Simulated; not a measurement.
# Be2, r2SCAN: a self-consistent calculation at fixed positions

Program: an electronic-structure code (development build), plane waves with its own PAW datasets. The cell matches entry 9012019 of the Crystallography Open Database, at 1.020 times its volume per atom.

## Input

Lengths are in Å, energies in eV and positions fractional. Keys for the starting density, mixing and convergence are left out.

```yaml
crystal:
  lattice:
    - [2.31933827, 0.0, 0.0]
    - [-1.15966914, 2.00860351, 0.0]
    - [0.0, 0.0, 3.63023797]
  atoms:
    - { symbol: Be, position: [0.33333, 0.66667, 0.25] }
    - { symbol: Be, position: [0.66666, 0.33333, 0.75] }
kpoints:
  mp_grid: { grid: [9, 9, 5], shift: [0.0, 0.0, 0.5] }
magnetization:
  spin_polarized: false
scf:
  occupations: { method: fermi_dirac, width: 0.022 }
  lower_state_search: "off"
hamiltonian:
  pseudopotentials: { kind: paw }
  xc: r2scan
basis:
  ecutwfc: 500
```

## Result

- Free energy: -186.6663 eV per cell, -93.3332 eV per atom (its zero depends on the PAW datasets)
- Energy extrapolated to zero smearing: -186.6659 eV per cell
- Valence electrons: 4
- k-points at the start of the run: 36
- Spin: not polarised

Electrons near each atom are the smooth valence density's integral over a sphere (radii in Å: Be 1.31). The spheres may overlap, only waves up to 11 Å⁻¹ are summed, and the values aren't ionic charges.

| Atom | Electrons |
|---|---|
| Be 1 | 2.24 |
| Be 2 | 2.24 |

Long-wave Fourier components of the smooth valence density, as its integral over the cell times exp(-iG·r), in electrons:

| h k l | d, Å | Re | Im |
|---|---|---|---|
| 1 0 0 | 2.009 | -0.08 | 0.00 |
| 1 -1 0 | 2.009 | -0.08 | 0.00 |
| 0 1 0 | 2.009 | -0.08 | 0.00 |
| 0 0 2 | 1.815 | 0.07 | 0.00 |
| 1 0 1 | 1.758 | 0.10 | 0.00 |
| 1 0 -1 | 1.758 | -0.10 | 0.00 |
| 1 -1 1 | 1.758 | -0.10 | 0.00 |
| 1 -1 -1 | 1.758 | 0.10 | 0.00 |
| 0 1 1 | 1.758 | -0.10 | 0.00 |
| 0 1 -1 | 1.758 | 0.10 | 0.00 |
| 0 1 2 | 1.347 | -0.04 | 0.00 |
| 0 1 -2 | 1.347 | -0.04 | 0.00 |
| 1 0 2 | 1.347 | -0.04 | 0.00 |
| 1 0 -2 | 1.347 | -0.04 | 0.00 |

This state isn't known to be the ground state.
